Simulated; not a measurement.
# Hf2Hg4, PBE: a self-consistent calculation at fixed positions

Program: an electronic-structure code (development build), plane waves with its own PAW datasets. The cell is a known structure type with other elements put in, at an estimated volume, with no exact symmetry. It was generated, and needn't be a real material.

## Input

Lengths are in Å, energies in eV and positions fractional. Keys for the starting density, mixing and convergence are left out.

```yaml
crystal:
  lattice:
    - [0.03715978, 4.07443202, 4.10017812]
    - [4.19825342, -0.03391343, 4.17125134]
    - [4.21063308, 4.1578849, -0.0462931]
  atoms:
    - { symbol: Hf, position: [0.990965, 0.004719, 0.978573] }
    - { symbol: Hf, position: [0.251429, 0.23504, 0.242742] }
    - { symbol: Hg, position: [0.63313, 0.608519, 0.657881] }
    - { symbol: Hg, position: [0.14836, 0.643509, 0.544238] }
    - { symbol: Hg, position: [0.593532, 0.660305, 0.147879] }
    - { symbol: Hg, position: [0.59499, 0.152749, 0.608866] }
kpoints:
  mp_grid: { grid: [4, 4, 4], shift: [0.5, 0.0, 0.0] }
magnetization:
  spin_polarized: false
scf:
  occupations: { method: fermi_dirac, width: 0.1085 }
  lower_state_search: "off"
hamiltonian:
  pseudopotentials: { kind: paw }
  xc: pbe
basis:
  ecutwfc: 420
```

## Result

- Free energy: -86693.9650 eV per cell, -14448.9942 eV per atom (its zero depends on the PAW datasets)
- Energy extrapolated to zero smearing: -86693.8380 eV per cell
- Valence electrons: 132
- k-points at the start of the run: 32
- Spin: not polarised

Electrons near each atom are the smooth valence density's integral over a sphere (radii in Å: Hf 1.40, Hg 1.40). The spheres may overlap, only waves up to 11 Å⁻¹ are summed, and the values aren't ionic charges.

| Atom | Electrons |
|---|---|
| Hf 1 | 23.59 |
| Hf 2 | 23.60 |
| Hg 3 | 18.62 |
| Hg 4 | 18.75 |
| Hg 5 | 18.73 |
| Hg 6 | 18.63 |

Long-wave Fourier components of the smooth valence density, as its integral over the cell times exp(-iG·r), in electrons:

| h k l | d, Å | Re | Im |
|---|---|---|---|
| 0 0 1 | 4.857 | -5.22 | -3.26 |
| 0 1 0 | 4.838 | 1.45 | 1.43 |
| 1 1 1 | 4.785 | -0.21 | -1.74 |
| 1 0 0 | 4.728 | -6.95 | -3.08 |
| 0 1 1 | 4.186 | 11.0 | -0.54 |
| 1 1 0 | 4.157 | 4.28 | -1.70 |
| 1 0 1 | 4.132 | -6.15 | 3.31 |
| 0 1 -1 | 2.973 | 31.5 | -1.04 |
| 1 2 1 | 2.959 | 32.5 | 4.30 |
| 1 1 2 | 2.958 | 30.9 | 27.2 |
| 1 0 -1 | 2.941 | 36.9 | 4.10 |
| 1 -1 0 | 2.923 | 33.3 | -1.19 |
| 2 1 1 | 2.890 | 32.8 | 10.9 |
| 0 1 2 | 2.530 | 23.1 | 29.1 |

This state isn't known to be the ground state.
